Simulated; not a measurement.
# Hf2F2O2Tb3InN, a composed functional: a self-consistent calculation at fixed positions

Program: an electronic-structure code (development build), plane waves with its own PAW datasets. The cell is a stack of two films. It was generated, and needn't be a real material.

## Input

Lengths are in Å, energies in eV and positions fractional. Keys for the starting density, mixing and convergence are left out.

```yaml
crystal:
  lattice:
    - [4.625219, 0.006544, -0.061446]
    - [-0.007763, -5.017057, -0.001875]
    - [-0.130645, 0.003361, 9.126921]
  atoms:
    - { symbol: Hf, position: [0.858778, 0.114086, 0.092243] }
    - { symbol: Hf, position: [0.425905, 0.607594, 0.297497] }
    - { symbol: F, position: [0.410279, 0.860516, 0.083008] }
    - { symbol: F, position: [0.900755, 0.867792, 0.266894] }
    - { symbol: O, position: [0.393268, 0.375558, 0.095376] }
    - { symbol: O, position: [0.846457, 0.357533, 0.295627] }
    - { symbol: Tb, position: [0.888782, 0.478368, 0.531184], spin: 6.0 }
    - { symbol: Tb, position: [0.473204, 0.506348, 0.830748], spin: 6.0 }
    - { symbol: Tb, position: [0.484219, 0.952513, 0.553212], spin: 6.0 }
    - { symbol: In, position: [0.928288, 0.970934, 0.810292] }
    - { symbol: "N", position: [0.419182, 0.480732, 0.533177] }
kpoints:
  mp_grid: { grid: [4, 4, 2], shift: [0.5, 0.5, 0.0] }
magnetization:
  spin_polarized: true
scf:
  occupations: { method: fermi_dirac }
hamiltonian:
  pseudopotentials: { kind: paw }
  xc:
    exchange: { pbe: { weight: 1.0, kappa: 1.07, mu: 0.1007 } }
    correlation: pbe
basis:
  ecutwfc: 420
```

## Result

- Free energy: -69079.5088 eV per cell, -6279.9553 eV per atom (its zero depends on the PAW datasets)
- Energy extrapolated to zero smearing: -69079.1224 eV per cell
- Valence electrons: 153
- k-points at the start of the run: 16
- Spin: collinear
- Total spin moment of the cell: about 18.5 μB

Electrons near each atom are the smooth valence density's integral over a sphere (radii in Å: Hf 1.40, F 0.96, O 0.95, Tb 1.40, In 1.40, N 1.02). The spheres may overlap, only waves up to 11 Å⁻¹ are summed, and the values aren't ionic charges. The spin moments are the program's own, from other spheres that don't overlap.

| Atom | Electrons | Spin moment, μB |
|---|---|---|
| Hf 1 | 23.74 | 0.00 |
| Hf 2 | 23.88 | 0.09 |
| F 3 | 6.65 | 0.00 |
| F 4 | 6.69 | 0.01 |
| O 5 | 5.53 | 0.02 |
| O 6 | 5.59 | 0.00 |
| Tb 7 | 17.04 | 5.77 |
| Tb 8 | 16.64 | 5.71 |
| Tb 9 | 16.90 | 5.82 |
| In 10 | 11.65 | -0.02 |
| N 11 | 4.84 | -0.01 |

Long-wave Fourier components of the smooth valence density, as its integral over the cell times exp(-iG·r), in electrons:

| h k l | d, Å | Re | Im |
|---|---|---|---|
| 0 0 1 | 9.124 | -4.09 | -18.9 |
| 0 1 0 | 5.017 | -9.39 | 5.35 |
| 1 0 0 | 4.624 | -19.8 | 16.3 |
| 0 0 2 | 4.562 | -0.38 | -10.7 |
| 0 1 -1 | 4.398 | 17.8 | -17.8 |
| 0 1 1 | 4.395 | 23.4 | -10.9 |
| 1 0 -1 | 4.171 | 8.36 | 3.35 |
| 1 0 1 | 4.079 | 10.9 | 3.75 |
| 1 -1 0 | 3.405 | 8.21 | 37.3 |
| 1 1 0 | 3.395 | 40.6 | -6.06 |
| 0 1 -2 | 3.377 | 27.9 | 13.0 |
| 0 1 2 | 3.374 | -3.90 | -42.5 |
| 1 0 -2 | 3.293 | -5.40 | 16.1 |
| 1 -1 -1 | 3.211 | 3.08 | 11.7 |

This state isn't known to be the ground state. An open f shell has many self-consistent states, and a run often ends in a higher one.
